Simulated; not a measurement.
# Na2H2F4, r2SCAN: a self-consistent calculation at fixed positions

Program: an electronic-structure code (development build), plane waves with its own PAW datasets. The cell is strained, with displaced atoms. It was generated, and needn't be a real material.

## Input

Lengths are in Å, energies in eV and positions fractional. Keys for the starting density, mixing and convergence are left out.

```yaml
crystal:
  lattice:
    - [1.159482, -3.211276, 0.070718]
    - [1.24477, 0.584607, -5.584748]
    - [4.253729, 3.380427, -0.037984]
  atoms:
    - { symbol: Na, position: [0.004903, 0.002891, 0.018301] }
    - { symbol: Na, position: [0.491937, 0.47839, 0.005496] }
    - { symbol: H, position: [0.210874, 0.25188, 0.477645] }
    - { symbol: H, position: [0.752697, 0.714531, 0.502397] }
    - { symbol: F, position: [0.138495, 0.298774, 0.243851] }
    - { symbol: F, position: [0.620742, 0.775134, 0.236824] }
    - { symbol: F, position: [0.400275, 0.203842, 0.777898] }
    - { symbol: F, position: [0.903233, 0.712393, 0.783429] }
kpoints:
  mp_grid: { grid: [6, 3, 4], shift: [0.5, 0.0, 0.0] }
magnetization:
  spin_polarized: false
scf:
  occupations: { method: cold, width: 0.0745 }
  lower_state_search: "off"
hamiltonian:
  pseudopotentials: { kind: paw }
  xc: r2scan
basis:
  ecutwfc: 500
```

## Result

- Free energy: -6253.7496 eV per cell, -781.7187 eV per atom (its zero depends on the PAW datasets)
- Energy extrapolated to zero smearing: -6253.7496 eV per cell
- Valence electrons: 48
- k-points at the start of the run: 36
- Spin: not polarised

Electrons near each atom are the smooth valence density's integral over a sphere (radii in Å: Na 1.40, H 0.66, F 0.96). The spheres may overlap, only waves up to 11 Å⁻¹ are summed, and the values aren't ionic charges.

| Atom | Electrons |
|---|---|
| Na 1 | 8.46 |
| Na 2 | 8.53 |
| H 3 | 0.59 |
| H 4 | 0.48 |
| F 5 | 6.76 |
| F 6 | 6.71 |
| F 7 | 6.72 |
| F 8 | 6.70 |

Long-wave Fourier components of the smooth valence density, as its integral over the cell times exp(-iG·r), in electrons:

| h k l | d, Å | Re | Im |
|---|---|---|---|
| 0 1 0 | 5.580 | -0.68 | -0.88 |
| 0 0 1 | 5.000 | 17.5 | -1.31 |
| 0 1 1 | 4.264 | 0.23 | 0.02 |
| 0 1 -1 | 3.348 | 0.06 | -1.21 |
| 1 0 0 | 3.234 | -0.32 | -1.07 |
| 1 0 -1 | 3.224 | 0.24 | -0.23 |
| 1 -1 -1 | 2.945 | -5.71 | 1.22 |
| 1 1 0 | 2.844 | -5.30 | 2.27 |
| 0 2 0 | 2.790 | -6.53 | 0.70 |
| 1 -1 0 | 2.754 | 23.1 | -1.76 |
| 0 2 1 | 2.729 | 20.8 | 0.29 |
| 1 1 -1 | 2.660 | 22.7 | 1.83 |
| 0 1 2 | 2.517 | 0.43 | -1.98 |
| 0 0 2 | 2.500 | -6.22 | 0.79 |

This state isn't known to be the ground state.
